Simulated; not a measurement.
# Ge2F2S2, PBE: a self-consistent calculation at fixed positions

Program: an electronic-structure code (development build), plane waves with its own PAW datasets. The cell is a known structure type with other elements put in, then strained and with its atoms displaced. It was generated, and needn't be a real material.

## Input

Lengths are in Å, energies in eV and positions fractional. Keys for the starting density, mixing and convergence are left out.

```yaml
crystal:
  lattice:
    - [0.005979, 3.592087, -0.005546]
    - [3.603967, 0.005979, 0.008918]
    - [1.785582, 1.811092, -7.882263]
  atoms:
    - { symbol: Ge, position: [0.520501, 0.988461, 0.00355] }
    - { symbol: Ge, position: [0.018125, 0.529507, 0.00268] }
    - { symbol: F, position: [0.138842, 0.138453, 0.717459] }
    - { symbol: F, position: [0.867084, 0.806577, 0.29806] }
    - { symbol: S, position: [0.305843, 0.27969, 0.375889] }
    - { symbol: S, position: [0.611854, 0.686107, 0.632618] }
kpoints:
  mp_grid: { grid: [5, 5, 3], shift: [0.5, 0.0, 0.5] }
magnetization:
  spin_polarized: false
scf:
  occupations: { method: fermi_dirac, width: 0.0282 }
  lower_state_search: "off"
hamiltonian:
  pseudopotentials: { kind: paw }
  xc: pbe
total_charge: -2
basis:
  ecutwfc: 420
```

## Result

- Free energy: -11989.7254 eV per cell, -1998.2876 eV per atom (its zero depends on the PAW datasets)
- Energy extrapolated to zero smearing: -11989.7192 eV per cell
- Valence electrons: 56
- k-points at the start of the run: 38
- Spin: not polarised

Electrons near each atom are the smooth valence density's integral over a sphere (radii in Å: Ge 1.40, F 0.96, S 1.32). The spheres may overlap, only waves up to 11 Å⁻¹ are summed, and the values aren't ionic charges.

| Atom | Electrons |
|---|---|
| Ge 1 | 13.06 |
| Ge 2 | 13.07 |
| F 3 | 6.64 |
| F 4 | 6.64 |
| S 5 | 5.01 |
| S 6 | 5.02 |

Long-wave Fourier components of the smooth valence density, as its integral over the cell times exp(-iG·r), in electrons:

| h k l | d, Å | Re | Im |
|---|---|---|---|
| 0 0 1 | 7.884 | 15.3 | -0.15 |
| 0 0 2 | 3.942 | 11.1 | 0.19 |
| 0 1 0 | 3.517 | 4.09 | 3.49 |
| 0 1 1 | 3.510 | 5.27 | 3.39 |
| 1 0 1 | 3.505 | 5.38 | -0.52 |
| 1 0 0 | 3.500 | 4.15 | -0.93 |
| 0 1 -1 | 2.979 | -5.64 | 0.85 |
| 1 0 2 | 2.970 | -5.94 | 2.25 |
| 0 1 2 | 2.966 | -4.27 | 1.92 |
| 1 0 -1 | 2.961 | -5.00 | 1.14 |
| 0 0 3 | 2.628 | 27.8 | -2.30 |
| 1 1 1 | 2.548 | -3.51 | 5.63 |
| 1 -1 0 | 2.540 | -4.00 | -0.20 |
| 1 1 0 | 2.426 | -21.2 | 1.76 |

This state isn't known to be the ground state.
